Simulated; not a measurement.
# F5Be2K, PBE0: a self-consistent calculation at fixed positions

Program: an electronic-structure code (development build), plane waves with its own PAW datasets. The cell is a known structure type with other elements put in, at an estimated volume, with no exact symmetry. It was generated, and needn't be a real material.

## Input

Lengths are in Å, energies in eV and positions fractional. Keys for the starting density, mixing and convergence are left out.

```yaml
crystal:
  lattice:
    - [3.871509, 2.285846, 0.0]
    - [3.907421, -2.285846, 0.0]
    - [0.104119, -0.033543, -5.964792]
  atoms:
    - { symbol: F, position: [0.323, 0.315, 0.2] }
    - { symbol: F, position: [0.584, 0.916, 0.475] }
    - { symbol: Be, position: [0.695, 0.605, 0.587] }
    - { symbol: F, position: [0.661, 0.673, 0.825] }
    - { symbol: F, position: [0.034, 0.366, 0.533] }
    - { symbol: Be, position: [0.36, 0.26, 0.437] }
    - { symbol: F, position: [0.47, 0.48, 0.53] }
    - { symbol: K, position: [0.0, 0.0, 0.0] }
kpoints:
  mp_grid: { grid: [3, 3, 2], shift: [0, 0, 0] }
magnetization:
  spin_polarized: false
scf:
  occupations: { method: methfessel_paxton, width: 0.021 }
hamiltonian:
  pseudopotentials: { kind: paw }
  xc: pbe0
basis:
  ecutwfc: 420
```

## Result

The hybrid ran on the mesh above. Its free energy and density were then corrected to a 5×5×3 mesh, by adding the change that a PBE run showed between the two meshes.

- Free energy: -5776.3848 eV per cell, -722.0481 eV per atom (its zero depends on the PAW datasets)
- Valence electrons: 48
- k-points at the start of the run: 10
- Spin: not polarised

Electrons near each atom are the smooth valence density's integral over a sphere (radii in Å: F 0.96, Be 1.31, K 1.40). The spheres may overlap, only waves up to 11 Å⁻¹ are summed, and the values aren't ionic charges.

| Atom | Electrons |
|---|---|
| F 1 | 6.85 |
| F 2 | 6.98 |
| Be 3 | 9.02 |
| F 4 | 6.84 |
| F 5 | 6.97 |
| Be 6 | 9.09 |
| F 7 | 6.96 |
| K 8 | 7.79 |

Long-wave Fourier components of the smooth valence density, as the integral over the cell of the density times exp(-iG·r), in electrons:

| h k l | d, Å | Re | Im |
|---|---|---|---|
| 0 0 1 | 5.965 | -9.33 | 1.34 |
| 0 1 0 | 3.955 | -4.85 | -2.78 |
| 1 0 0 | 3.928 | -6.09 | 0.47 |
| 1 1 0 | 3.889 | -7.16 | -2.55 |
| 0 1 1 | 3.317 | -0.23 | -0.11 |
| 1 0 1 | 3.287 | -0.20 | 0.59 |
| 1 1 1 | 3.284 | 18.0 | 2.79 |
| 0 1 -1 | 3.275 | 17.1 | 6.07 |
| 1 0 -1 | 3.275 | 17.7 | -0.66 |
| 1 1 -1 | 3.232 | -1.20 | -1.26 |
| 0 0 2 | 2.982 | 13.3 | -1.41 |
| 0 1 2 | 2.397 | -4.79 | 3.21 |
| 1 1 2 | 2.387 | 8.41 | -3.50 |
| 1 0 2 | 2.380 | -3.93 | -0.67 |

This state isn't known to be the ground state.
